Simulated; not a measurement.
# Se2Bi2Cl2Si4, a composed functional: a self-consistent calculation at fixed positions

Program: an electronic-structure code (development build), plane waves with its own PAW datasets. The cell is a known structure type with other elements put in, at an estimated volume. It was generated, and needn't be a real material.

## Input

Lengths are in Å, energies in eV and positions fractional. Keys for the starting density, mixing and convergence are left out.

```yaml
crystal:
  lattice:
    - [-5.883734, 0.0, 0.0]
    - [0.0, -5.829361, 0.0]
    - [2.941867, 0.0, 6.495948]
  atoms:
    - { symbol: Se, position: [0.385, 0.75, 0.77] }
    - { symbol: Se, position: [0.615, 0.25, 0.23] }
    - { symbol: Bi, position: [0.09, 0.75, 0.18] }
    - { symbol: Bi, position: [0.91, 0.25, 0.82] }
    - { symbol: Cl, position: [0.75, 0.75, 0.5] }
    - { symbol: Cl, position: [0.25, 0.25, 0.5] }
    - { symbol: Si, position: [0.75, 0.0, 0.0] }
    - { symbol: Si, position: [0.25, 0.5, 0.0] }
    - { symbol: Si, position: [0.25, 0.0, 0.0] }
    - { symbol: Si, position: [0.75, 0.5, 0.0] }
kpoints:
  mp_grid: { grid: [4, 3, 3], shift: [0.0, 0.0, 0.5] }
magnetization:
  spin_polarized: false
scf:
  occupations: { method: fermi_dirac }
  lower_state_search: "off"
hamiltonian:
  pseudopotentials: { kind: paw }
  xc: { exchange: { rpw86: 0.84, slater: 0.16 }, correlation: lda }
basis:
  ecutwfc: 420
```

## Result

- Free energy: -40842.5930 eV per cell, -4084.2593 eV per atom (its zero depends on the PAW datasets)
- Energy extrapolated to zero smearing: -40842.5434 eV per cell
- Valence electrons: 92
- k-points at the start of the run: 14
- Spin: not polarised

Electrons near each atom are the smooth valence density's integral over a sphere (radii in Å: Se 1.40, Bi 1.40, Cl 1.28, Si 1.40). The spheres may overlap, only waves up to 11 Å⁻¹ are summed, and the values aren't ionic charges.

| Atom | Electrons |
|---|---|
| Se 1 | 14.94 |
| Se 2 | 14.94 |
| Bi 3 | 13.43 |
| Bi 4 | 13.43 |
| Cl 5 | 6.18 |
| Cl 6 | 6.18 |
| Si 7 | 3.69 |
| Si 8 | 3.69 |
| Si 9 | 3.69 |
| Si 10 | 3.69 |

Long-wave Fourier components of the smooth valence density, as its integral over the cell times exp(-iG·r), in electrons:

| h k l | d, Å | Re | Im |
|---|---|---|---|
| 0 0 1 | 6.496 | 14.0 | 0.00 |
| 1 0 0 | 5.360 | -0.62 | 0.00 |
| 1 0 -1 | 5.360 | -0.62 | 0.00 |
| 0 1 1 | 4.339 | -6.36 | 0.00 |
| 0 1 -1 | 4.339 | 6.36 | 0.00 |
| 1 1 0 | 3.946 | 17.6 | 0.00 |
| 1 1 -1 | 3.946 | -17.6 | 0.00 |
| 1 -1 0 | 3.946 | -17.6 | 0.00 |
| 1 -1 -1 | 3.946 | 17.6 | 0.00 |
| 1 0 1 | 3.488 | 11.0 | 0.00 |
| 1 0 -2 | 3.488 | 11.0 | 0.00 |
| 0 0 2 | 3.248 | -19.4 | 0.00 |
| 1 1 1 | 2.993 | 40.9 | 0.00 |
| 1 1 -2 | 2.993 | -40.9 | 0.00 |

This state isn't known to be the ground state.
